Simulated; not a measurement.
# Ca3Mo3Pb3, r2SCAN: a self-consistent calculation at fixed positions

Program: an electronic-structure code (development build), plane waves with its own PAW datasets. The cell is a known structure type with other elements put in, at an estimated volume. It was generated, and needn't be a real material.

## Input

Lengths are in Å, energies in eV and positions fractional. Keys for the starting density, mixing and convergence are left out.

```yaml
crystal:
  lattice:
    - [2.51427407, 4.35484721, 0.0]
    - [-2.51427407, 4.35484721, 0.0]
    - [0.0, 0.0, 11.20286789]
  atoms:
    - { symbol: Ca, position: [0.0, 0.0, 0.3342] }
    - { symbol: Ca, position: [0.0, 0.0, 0.6658] }
    - { symbol: Ca, position: [0.0, 0.0, 0.0] }
    - { symbol: Mo, position: [0.6667, 0.6666, 0.208] }
    - { symbol: Mo, position: [0.6666, 0.6667, 0.792] }
    - { symbol: Mo, position: [0.3333, 0.3334, 0.5] }
    - { symbol: Pb, position: [0.3333, 0.3334, 0.1533] }
    - { symbol: Pb, position: [0.3334, 0.3333, 0.8467] }
    - { symbol: Pb, position: [0.6667, 0.6666, 0.5] }
kpoints:
  mp_grid: { grid: [4, 4, 2], shift: [0.0, 0.0, 0.5] }
magnetization:
  spin_polarized: false
scf:
  occupations: { method: fermi_dirac, width: 0.0809 }
  lower_state_search: "off"
hamiltonian:
  pseudopotentials: { kind: paw }
  xc: r2scan
basis:
  ecutwfc: 500
```

## Result

- Free energy: -56124.0236 eV per cell, -6236.0026 eV per atom (its zero depends on the PAW datasets)
- Energy extrapolated to zero smearing: -56123.8423 eV per cell
- Valence electrons: 114
- k-points at the start of the run: 16
- Spin: not polarised

Electrons near each atom are the smooth valence density's integral over a sphere (radii in Å: Ca 1.40, Mo 1.40, Pb 1.40). The spheres may overlap, only waves up to 11 Å⁻¹ are summed, and the values aren't ionic charges.

| Atom | Electrons |
|---|---|
| Ca 1 | 8.43 |
| Ca 2 | 8.43 |
| Ca 3 | 8.35 |
| Mo 4 | 12.33 |
| Mo 5 | 12.33 |
| Mo 6 | 12.33 |
| Pb 7 | 12.12 |
| Pb 8 | 12.12 |
| Pb 9 | 12.17 |

Long-wave Fourier components of the smooth valence density, as its integral over the cell times exp(-iG·r), in electrons:

| h k l | d, Å | Re | Im |
|---|---|---|---|
| 0 0 1 | 11.203 | -4.60 | 0.00 |
| 0 0 2 | 5.601 | -4.87 | 0.00 |
| 0 1 0 | 4.355 | -9.23 | 0.20 |
| 1 0 0 | 4.355 | -9.22 | 0.20 |
| 1 1 0 | 4.355 | -9.21 | -0.20 |
| 0 1 1 | 4.059 | 1.58 | -4.91 |
| 0 1 -1 | 4.059 | 1.58 | -4.93 |
| 1 0 1 | 4.059 | 1.57 | -4.93 |
| 1 0 -1 | 4.059 | 1.57 | -4.91 |
| 1 1 1 | 4.059 | 1.57 | 4.92 |
| 1 1 -1 | 4.059 | 1.57 | 4.92 |
| 0 0 3 | 3.734 | -30.1 | 0.00 |
| 0 1 2 | 3.438 | 1.96 | -8.00 |
| 0 1 -2 | 3.438 | 1.96 | -8.02 |

This state isn't known to be the ground state.
